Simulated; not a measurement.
# Sr6H6Br6, PBE: a self-consistent calculation at fixed positions

Program: an electronic-structure code (development build), plane waves with its own PAW datasets. The cell is a slab in vacuum. It was generated, and needn't be a real material.

## Input

Lengths are in Å, energies in eV and positions fractional. Keys for the starting density, mixing and convergence are left out.

```yaml
crystal:
  lattice:
    - [4.171717, 0.0, 0.0]
    - [0.123452, -4.370612, 0.0]
    - [0.0, 0.0, 36.85729084]
  atoms:
    - { symbol: Sr, position: [0.495205, 0.991717, 0.24013019] }
    - { symbol: Sr, position: [0.556449, 0.964594, 0.44622896] }
    - { symbol: Sr, position: [0.623763, 0.942902, 0.65060852] }
    - { symbol: Sr, position: [0.063932, 0.498984, 0.38481712] }
    - { symbol: Sr, position: [0.110153, 0.443648, 0.58648997] }
    - { symbol: Sr, position: [0.136353, 0.416501, 0.79159773] }
    - { symbol: H, position: [0.00066, 0.007876, 0.20840227] }
    - { symbol: H, position: [0.042474, 0.973157, 0.41518994] }
    - { symbol: H, position: [0.101778, 0.940205, 0.61837156] }
    - { symbol: H, position: [0.504502, 0.486295, 0.20895147] }
    - { symbol: H, position: [0.566979, 0.467561, 0.41363402] }
    - { symbol: H, position: [0.605655, 0.442158, 0.61702606] }
    - { symbol: Br, position: [0.534948, 0.965459, 0.35077016] }
    - { symbol: Br, position: [0.566611, 0.952737, 0.55645768] }
    - { symbol: Br, position: [0.636567, 0.936569, 0.75885435] }
    - { symbol: Br, position: [0.027267, 0.494135, 0.27298882] }
    - { symbol: Br, position: [0.065661, 0.459576, 0.47889026] }
    - { symbol: Br, position: [0.126103, 0.433871, 0.68329863] }
kpoints:
  mp_grid: { grid: [4, 4, 1], shift: [0.5, 0.0, 0.0] }
magnetization:
  spin_polarized: false
scf:
  occupations: { method: fermi_dirac }
hamiltonian:
  pseudopotentials: { kind: paw }
  xc: pbe
basis:
  ecutwfc: 420
```

## Result

- Free energy: -38079.2125 eV per cell, -2115.5118 eV per atom (its zero depends on the PAW datasets)
- Energy extrapolated to zero smearing: -38079.1041 eV per cell
- Valence electrons: 108
- k-points at the start of the run: 8
- Spin: not polarised

Electrons near each atom are the smooth valence density's integral over a sphere (radii in Å: Sr 1.40, H 0.66, Br 1.40). The spheres may overlap, only waves up to 11 Å⁻¹ are summed, and the values aren't ionic charges.

| Atom | Electrons |
|---|---|
| Sr 1 | 7.99 |
| Sr 2 | 8.03 |
| Sr 3 | 8.02 |
| Sr 4 | 8.04 |
| Sr 5 | 8.03 |
| Sr 6 | 7.93 |
| H 7 | 0.57 |
| H 8 | 0.68 |
| H 9 | 0.67 |
| H 10 | 0.55 |
| H 11 | 0.68 |
| H 12 | 0.67 |
| Br 13 | 6.10 |
| Br 14 | 6.12 |
| Br 15 | 6.08 |
| Br 16 | 6.08 |
| Br 17 | 6.11 |
| Br 18 | 6.11 |

Long-wave Fourier components of the smooth valence density, as the integral over the cell of the density times exp(-iG·r), in electrons:

| h k l | d, Å | Re | Im |
|---|---|---|---|
| 0 0 1 | 36.857 | -51.6 | 3.61 |
| 0 0 2 | 18.429 | -16.6 | 1.73 |
| 0 0 3 | 12.286 | 6.39 | -1.38 |
| 0 0 4 | 9.214 | 4.17 | 1.25 |
| 0 0 5 | 7.372 | 21.0 | -11.2 |
| 0 0 6 | 6.143 | -16.6 | 8.55 |
| 0 0 7 | 5.265 | -10.0 | 7.62 |
| 0 0 8 | 4.607 | 3.16 | -2.86 |
| 0 1 0 | 4.371 | 0.56 | -0.64 |
| 0 1 1 | 4.340 | 2.75 | -5.62 |
| 0 1 -1 | 4.340 | -3.21 | 2.89 |
| 0 1 2 | 4.253 | -1.83 | -2.61 |
| 0 1 -2 | 4.253 | -1.00 | 4.84 |
| 1 0 0 | 4.170 | -1.56 | -4.10 |

This state isn't known to be the ground state.
